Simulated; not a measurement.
# Cl4Se4, LDA: a self-consistent calculation at fixed positions

Program: an electronic-structure code (development build), plane waves with its own PAW datasets. The cell is a known structure type with other elements put in, then strained and with its atoms displaced. It was generated, and needn't be a real material. It carries a charge of -2 e.

## Input

Lengths are in Å, energies in eV and positions fractional. Keys for the starting density, mixing and convergence are left out.

```yaml
crystal:
  lattice:
    - [-13.858359, 0.043856, 0.015041]
    - [0.007673, -3.315606, 2.59725]
    - [-0.013349, 3.343932, 2.633233]
  atoms:
    - { symbol: Cl, position: [0.811103, 0.92856, 0.035402] }
    - { symbol: Cl, position: [0.175543, 0.023501, 0.989715] }
    - { symbol: Cl, position: [0.675968, 0.390617, 0.549785] }
    - { symbol: Cl, position: [0.322514, 0.463904, 0.429173] }
    - { symbol: Se, position: [0.943578, 0.204116, 0.443018] }
    - { symbol: Se, position: [0.047556, 0.381664, 0.191446] }
    - { symbol: Se, position: [0.553621, 0.667938, 0.992937] }
    - { symbol: Se, position: [0.460089, 0.002662, 0.698474] }
kpoints:
  mp_grid: { grid: [2, 5, 4], shift: [0.5, 0.0, 0.5] }
magnetization:
  spin_polarized: false
scf:
  occupations: { method: fermi_dirac }
  lower_state_search: "off"
hamiltonian:
  pseudopotentials: { kind: paw }
  xc: lda
total_charge: -2
basis:
  ecutwfc: 420
```

## Result

- Free energy: -25701.3007 eV per cell, -3212.6626 eV per atom (its zero depends on the PAW datasets)
- Energy extrapolated to zero smearing: -25701.2072 eV per cell
- Valence electrons: 94
- k-points at the start of the run: 20
- Spin: not polarised

Electrons near each atom are the smooth valence density's integral over a sphere (radii in Å: Cl 1.28, Se 1.40). The spheres may overlap, only waves up to 11 Å⁻¹ are summed, and the values aren't ionic charges.

| Atom | Electrons |
|---|---|
| Cl 1 | 6.14 |
| Cl 2 | 6.16 |
| Cl 3 | 6.11 |
| Cl 4 | 6.12 |
| Se 5 | 15.27 |
| Se 6 | 15.33 |
| Se 7 | 14.76 |
| Se 8 | 14.74 |

Long-wave Fourier components of the smooth valence density, as the integral over the cell of the density times exp(-iG·r), in electrons:

| h k l | d, Å | Re | Im |
|---|---|---|---|
| 1 0 0 | 13.858 | -0.78 | 2.32 |
| 2 0 0 | 6.929 | 31.8 | -1.43 |
| 3 0 0 | 4.619 | -1.54 | 2.28 |
| 0 0 1 | 4.135 | 1.80 | -5.05 |
| 0 1 0 | 4.092 | 1.36 | -12.7 |
| 1 0 1 | 3.968 | -7.94 | -27.5 |
| 1 0 -1 | 3.956 | -5.85 | 26.9 |
| 1 -1 0 | 3.927 | -1.66 | 26.6 |
| 1 1 0 | 3.922 | -7.23 | -27.4 |
| 2 0 1 | 3.560 | -4.87 | -20.2 |
| 2 0 -1 | 3.542 | 5.50 | -17.8 |
| 2 -1 0 | 3.527 | -5.74 | 21.1 |
| 2 1 0 | 3.520 | 6.69 | 8.70 |
| 4 0 0 | 3.465 | 11.8 | -1.14 |

This state isn't known to be the ground state.
